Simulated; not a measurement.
# Ba2GdOsO6, r2SCAN: a self-consistent calculation at fixed positions

Program: an electronic-structure code (development build), plane waves with its own PAW datasets. The cell is a known structure type with other elements put in, at an estimated volume. It was generated, and needn't be a real material.

## Input

Lengths are in Å, energies in eV and positions fractional. Keys for the starting density, mixing and convergence are left out.

```yaml
crystal:
  lattice:
    - [0.0, 4.1804, 4.1804]
    - [4.1804, 0.0, 4.1804]
    - [4.1804, 4.1804, 0.0]
  atoms:
    - { symbol: Ba, position: [0.25, 0.25, 0.25] }
    - { symbol: Ba, position: [0.75, 0.75, 0.75] }
    - { symbol: Gd, position: [0.0, 0.0, 0.0] }
    - { symbol: Os, position: [0.5, 0.5, 0.5] }
    - { symbol: O, position: [0.753, 0.247, 0.247] }
    - { symbol: O, position: [0.247, 0.753, 0.247] }
    - { symbol: O, position: [0.247, 0.753, 0.753] }
    - { symbol: O, position: [0.753, 0.247, 0.753] }
    - { symbol: O, position: [0.247, 0.247, 0.753] }
    - { symbol: O, position: [0.753, 0.753, 0.247] }
kpoints:
  mp_grid: { grid: [4, 4, 4], shift: [0.0, 0.0, 0.0] }
magnetization:
  spin_polarized: false
scf:
  occupations: { method: tetrahedron }
hamiltonian:
  pseudopotentials: { kind: paw }
  xc: r2scan
basis:
  ecutwfc: 500
```

## Result

- Free energy: -36084.5159 eV per cell, -3608.4516 eV per atom (its zero depends on the PAW datasets)
- Valence electrons: 90
- k-points at the start of the run: 36 (the crystal's symmetry wasn't imposed)
- Spin: not polarised

Electrons near each atom are the smooth valence density's integral over a sphere (radii in Å: Ba 1.40, Gd 1.40, Os 1.40, O 0.95). The spheres may overlap, only waves up to 11 Å⁻¹ are summed, and the values aren't ionic charges.

| Atom | Electrons |
|---|---|
| Ba 1 | 7.37 |
| Ba 2 | 7.37 |
| Gd 3 | 16.67 |
| Os 4 | 14.70 |
| O 5 | 5.70 |
| O 6 | 5.70 |
| O 7 | 5.70 |
| O 8 | 5.70 |
| O 9 | 5.70 |
| O 10 | 5.70 |

Long-wave Fourier components of the smooth valence density, as its integral over the cell times exp(-iG·r), in electrons:

| h k l | d, Å | Re | Im |
|---|---|---|---|
| 0 0 1 | 4.827 | 2.31 | 0.00 |
| 0 1 0 | 4.827 | 2.31 | 0.00 |
| 1 0 0 | 4.827 | 2.31 | 0.00 |
| 1 1 1 | 4.827 | 2.31 | 0.00 |
| 0 1 1 | 4.180 | 24.2 | 0.00 |
| 1 0 1 | 4.180 | 24.2 | 0.00 |
| 1 1 0 | 4.180 | 24.2 | 0.00 |
| 0 1 -1 | 2.956 | 16.8 | 0.00 |
| 1 0 -1 | 2.956 | 16.8 | 0.00 |
| 1 1 2 | 2.956 | 16.8 | 0.00 |
| 1 2 1 | 2.956 | 16.8 | 0.00 |
| 1 -1 0 | 2.956 | 16.8 | 0.00 |
| 2 1 1 | 2.956 | 16.8 | 0.00 |
| 0 1 2 | 2.521 | 1.33 | 0.00 |

This state isn't known to be the ground state.
